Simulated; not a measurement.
# C8Ca4, r2SCAN: a self-consistent calculation at fixed positions

Program: an electronic-structure code (development build), plane waves with its own PAW datasets. The cell is strained, with displaced atoms. It was generated, and needn't be a real material.

## Input

Lengths are in Å, energies in eV and positions fractional. Keys for the starting density, mixing and convergence are left out.

```yaml
crystal:
  lattice:
    - [4.15046627, 5.83004638, -0.04290669]
    - [4.21026314, -5.88715986, -0.05775284]
    - [0.21604167, 0.22477816, -3.9402158]
  atoms:
    - { symbol: C, position: [0.3217814, 0.06523498, 0.8271552] }
    - { symbol: C, position: [0.69630519, 0.96214929, 0.18405852] }
    - { symbol: Ca, position: [0.51513943, 0.2627926, 0.29947041] }
    - { symbol: Ca, position: [0.48266383, 0.75627666, 0.72540433] }
    - { symbol: Ca, position: [0.98068296, 0.7641941, 0.20622379] }
    - { symbol: Ca, position: [0.00923804, 0.23524106, 0.77535087] }
    - { symbol: C, position: [0.17815523, 0.93594134, 0.68265382] }
    - { symbol: C, position: [0.81586713, 0.06475185, 0.3246212] }
    - { symbol: C, position: [0.75213561, 0.41372676, 0.65855286] }
    - { symbol: C, position: [0.24893656, 0.57298268, 0.32172072] }
    - { symbol: C, position: [0.74391637, 0.56823568, 0.82876773] }
    - { symbol: C, position: [0.24659138, 0.4326684, 0.16302082] }
kpoints:
  mp_grid: { grid: [3, 3, 5], shift: [0.5, 0.5, 0.5] }
magnetization:
  spin_polarized: false
scf:
  occupations: { method: fermi_dirac }
  lower_state_search: "off"
hamiltonian:
  pseudopotentials: { kind: paw }
  xc: r2scan
basis:
  ecutwfc: 500
```

## Result

- Free energy: -9299.0524 eV per cell, -774.9210 eV per atom (its zero depends on the PAW datasets)
- Energy extrapolated to zero smearing: -9299.0524 eV per cell
- Valence electrons: 72
- k-points at the start of the run: 23
- Spin: not polarised

Electrons near each atom are the smooth valence density's integral over a sphere (radii in Å: C 1.06, Ca 1.40). The spheres may overlap, only waves up to 11 Å⁻¹ are summed, and the values aren't ionic charges.

| Atom | Electrons |
|---|---|
| C 1 | 4.10 |
| C 2 | 4.62 |
| Ca 3 | 8.47 |
| Ca 4 | 8.39 |
| Ca 5 | 8.44 |
| Ca 6 | 8.46 |
| C 7 | 4.12 |
| C 8 | 4.65 |
| C 9 | 4.11 |
| C 10 | 4.42 |
| C 11 | 4.10 |
| C 12 | 4.42 |

Long-wave Fourier components of the smooth valence density, as its integral over the cell times exp(-iG·r), in electrons:

| h k l | d, Å | Re | Im |
|---|---|---|---|
| 0 1 0 | 6.843 | 1.85 | -0.86 |
| 1 0 0 | 6.742 | 0.30 | 0.64 |
| 1 -1 0 | 5.849 | 0.81 | 0.34 |
| 1 1 0 | 4.171 | 2.71 | 0.74 |
| 0 0 1 | 3.938 | -0.11 | 0.15 |
| 1 -2 0 | 3.554 | 0.14 | 0.90 |
| 1 0 1 | 3.536 | 5.19 | -0.84 |
| 2 -1 0 | 3.511 | 5.59 | 0.43 |
| 0 1 1 | 3.446 | 0.23 | 2.38 |
| 0 2 0 | 3.421 | -10.3 | 0.90 |
| 0 1 -1 | 3.381 | 0.32 | 0.90 |
| 2 0 0 | 3.371 | 6.10 | 0.93 |
| 1 -1 1 | 3.355 | -2.41 | -0.47 |
| 1 0 -1 | 3.279 | 1.40 | -0.31 |

This state isn't known to be the ground state.
